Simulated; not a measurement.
# PbSr3O, a composed functional: a self-consistent calculation at fixed positions

Program: an electronic-structure code (development build), plane waves with its own PAW datasets. The cell is a known structure type with other elements put in, then strained and with its atoms displaced. It was generated, and needn't be a real material.

## Input

Lengths are in Å, energies in eV and positions fractional. Keys for the starting density, mixing and convergence are left out.

```yaml
crystal:
  lattice:
    - [4.87901, 0.001133, 0.003926]
    - [0.001133, 4.877166, -0.002159]
    - [0.003926, -0.002159, 4.878111]
  atoms:
    - { symbol: Pb, position: [0.50768, 0.531036, 0.482322] }
    - { symbol: Sr, position: [0.520542, 0.994526, 0.983731] }
    - { symbol: Sr, position: [0.062225, 0.568015, 0.036923] }
    - { symbol: Sr, position: [0.051021, 0.935691, 0.517532] }
    - { symbol: O, position: [0.018237, 0.066087, 0.998208] }
kpoints:
  mp_grid: { grid: [4, 4, 4], shift: [0.0, 0.0, 0.0] }
magnetization:
  spin_polarized: false
scf:
  occupations: { method: tetrahedron }
hamiltonian:
  pseudopotentials: { kind: paw }
  xc:
    exchange: { pbe: { weight: 1.0, kappa: 1.065, mu: 0.248 } }
    correlation: { pbe: 1.0 }
basis:
  ecutwfc: 420
```

## Result

- Free energy: -23231.0639 eV per cell, -4646.2128 eV per atom (its zero depends on the PAW datasets)
- Valence electrons: 50
- k-points at the start of the run: 36
- Spin: not polarised

Electrons near each atom are the smooth valence density's integral over a sphere (radii in Å: Pb 1.40, Sr 1.40, O 0.95). The spheres may overlap, only waves up to 11 Å⁻¹ are summed, and the values aren't ionic charges.

| Atom | Electrons |
|---|---|
| Pb 1 | 12.32 |
| Sr 2 | 8.21 |
| Sr 3 | 8.26 |
| Sr 4 | 8.25 |
| O 5 | 5.70 |

Long-wave Fourier components of the smooth valence density, as the integral over the cell of the density times exp(-iG·r), in electrons:

| h k l | d, Å | Re | Im |
|---|---|---|---|
| 1 0 0 | 4.879 | 0.74 | -4.11 |
| 0 0 1 | 4.878 | 1.46 | -1.29 |
| 0 1 0 | 4.877 | 1.38 | 5.86 |
| 1 0 1 | 3.452 | 7.63 | -0.69 |
| 0 1 -1 | 3.450 | 8.15 | -6.63 |
| 1 1 0 | 3.450 | 9.00 | 0.27 |
| 1 -1 0 | 3.449 | 6.55 | -0.10 |
| 0 1 1 | 3.447 | 9.09 | -0.22 |
| 1 0 -1 | 3.447 | 8.26 | -0.49 |
| 1 -1 1 | 2.818 | -13.9 | 3.79 |
| 1 1 1 | 2.817 | -13.7 | 2.53 |
| 1 1 -1 | 2.816 | -14.7 | 2.54 |
| 1 -1 -1 | 2.814 | -14.4 | 3.39 |
| 2 0 0 | 2.439 | 18.1 | -6.82 |

This state isn't known to be the ground state.
